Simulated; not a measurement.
# Zn2AuAg, a composed functional: a self-consistent calculation at fixed positions

Program: an electronic-structure code (development build), plane waves with its own PAW datasets. The cell is a known structure type with other elements put in, then strained and with its atoms displaced. It was generated, and needn't be a real material.

## Input

Lengths are in Å, energies in eV and positions fractional. Keys for the starting density, mixing and convergence are left out.

```yaml
crystal:
  lattice:
    - [0.018674, 3.245285, 3.172336]
    - [3.196634, -0.023204, 3.214213]
    - [3.125063, 3.215591, 0.048367]
  atoms:
    - { symbol: Zn, position: [0.248752, 0.233392, 0.248265] }
    - { symbol: Zn, position: [0.741688, 0.757654, 0.773974] }
    - { symbol: Au, position: [0.002023, 0.00523, 0.980368] }
    - { symbol: Ag, position: [0.516547, 0.495813, 0.494332] }
kpoints:
  mp_grid: { grid: [3, 3, 4], shift: [0, 0, 0] }
magnetization:
  spin_polarized: false
scf:
  occupations: { method: fermi_dirac }
hamiltonian:
  pseudopotentials: { kind: paw }
  xc:
    exchange: pbe
    correlation: pbe
    exx: { coeff: 0.219, omega: 0.153 }
basis:
  ecutwfc: 420
```

## Result

The hybrid ran on the mesh above. Its free energy and density were then corrected to a 5×5×5 mesh, by adding the change that a PBE run showed between the two meshes.

- Free energy: -27383.9317 eV per cell, -6845.9829 eV per atom (its zero depends on the PAW datasets)
- Valence electrons: 62
- k-points at the start of the run: 19
- Spin: not polarised

Electrons near each atom are the smooth valence density's integral over a sphere (radii in Å: Zn 1.40, Au 1.40, Ag 1.40). The spheres may overlap, only waves up to 11 Å⁻¹ are summed, and the values aren't ionic charges.

| Atom | Electrons |
|---|---|
| Zn 1 | 11.24 |
| Zn 2 | 11.25 |
| Au 3 | 17.91 |
| Ag 4 | 18.15 |

Long-wave Fourier components of the smooth valence density, as its integral over the cell times exp(-iG·r), in electrons:

| h k l | d, Å | Re | Im |
|---|---|---|---|
| 0 1 0 | 3.733 | 0.78 | -0.80 |
| 1 1 1 | 3.697 | -3.22 | 1.71 |
| 1 0 0 | 3.666 | -1.02 | 1.30 |
| 0 0 1 | 3.621 | 0.71 | 1.06 |
| 1 0 1 | 3.242 | 8.21 | 1.18 |
| 1 1 0 | 3.168 | 8.06 | -2.60 |
| 0 1 1 | 3.150 | 8.14 | 2.65 |
| 1 -1 0 | 2.278 | 32.4 | -1.08 |
| 2 1 1 | 2.268 | 32.2 | -0.61 |
| 1 2 1 | 2.267 | 32.0 | 0.46 |
| 0 1 -1 | 2.263 | 32.1 | -0.03 |
| 1 1 2 | 2.241 | 31.4 | 0.50 |
| 1 0 -1 | 2.203 | 31.1 | -1.05 |
| 1 -1 1 | 1.959 | -1.61 | 1.76 |

This state isn't known to be the ground state.
